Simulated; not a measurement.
# NSiGaSr, PBE: a self-consistent calculation at fixed positions

Program: an electronic-structure code (development build), plane waves with its own PAW datasets. The cell is a known structure type with other elements put in, at an estimated volume. It was generated, and needn't be a real material.

## Input

Lengths are in Å, energies in eV and positions fractional. Keys for the starting density, mixing and convergence are left out.

```yaml
crystal:
  lattice:
    - [4.207443, 0.0, 0.0]
    - [-2.103721, 3.643756, 0.0]
    - [0.0, 0.0, 4.898245]
  atoms:
    - { symbol: "N", position: [0.6667, 0.3333, 0.925] }
    - { symbol: Si, position: [0.3333, 0.6667, 0.4337] }
    - { symbol: Ga, position: [0.6667, 0.3333, 0.5568] }
    - { symbol: Sr, position: [0.0, 0.0, 0.0] }
kpoints:
  mp_grid: { grid: [5, 5, 4], shift: [0.0, 0.0, 0.5] }
magnetization:
  spin_polarized: false
scf:
  occupations: { method: fermi_dirac }
  lower_state_search: "off"
hamiltonian:
  pseudopotentials: { kind: paw }
  xc: pbe
basis:
  ecutwfc: 420
```

## Result

- Free energy: -8346.7628 eV per cell, -2086.6907 eV per atom (its zero depends on the PAW datasets)
- Energy extrapolated to zero smearing: -8346.7249 eV per cell
- Valence electrons: 32
- k-points at the start of the run: 30
- Spin: not polarised

Electrons near each atom are the smooth valence density's integral over a sphere (radii in Å: N 1.02, Si 1.40, Ga 1.40, Sr 1.40). The spheres may overlap, only waves up to 11 Å⁻¹ are summed, and the values aren't ionic charges.

| Atom | Electrons |
|---|---|
| N 1 | 4.81 |
| Si 2 | 3.23 |
| Ga 3 | 12.63 |
| Sr 4 | 8.20 |

Long-wave Fourier components of the smooth valence density, as its integral over the cell times exp(-iG·r), in electrons:

| h k l | d, Å | Re | Im |
|---|---|---|---|
| 0 0 1 | 4.898 | -1.50 | 4.82 |
| 1 0 0 | 3.644 | -2.11 | 10.7 |
| 0 1 0 | 3.644 | -2.11 | -10.7 |
| 1 -1 0 | 3.644 | -2.11 | -10.7 |
| 0 1 1 | 2.924 | 12.0 | 1.72 |
| 0 1 -1 | 2.924 | 3.26 | 5.96 |
| 1 0 1 | 2.924 | 3.26 | -5.96 |
| 1 0 -1 | 2.924 | 12.0 | -1.72 |
| 1 -1 1 | 2.924 | 12.0 | 1.72 |
| 1 -1 -1 | 2.924 | 3.27 | 5.96 |
| 0 0 2 | 2.449 | 11.8 | -2.49 |
| 1 1 0 | 2.104 | 12.0 | 0.00 |
| 2 -1 0 | 2.104 | 12.0 | -0.01 |
| 1 -2 0 | 2.104 | 12.0 | -0.01 |

This state isn't known to be the ground state.
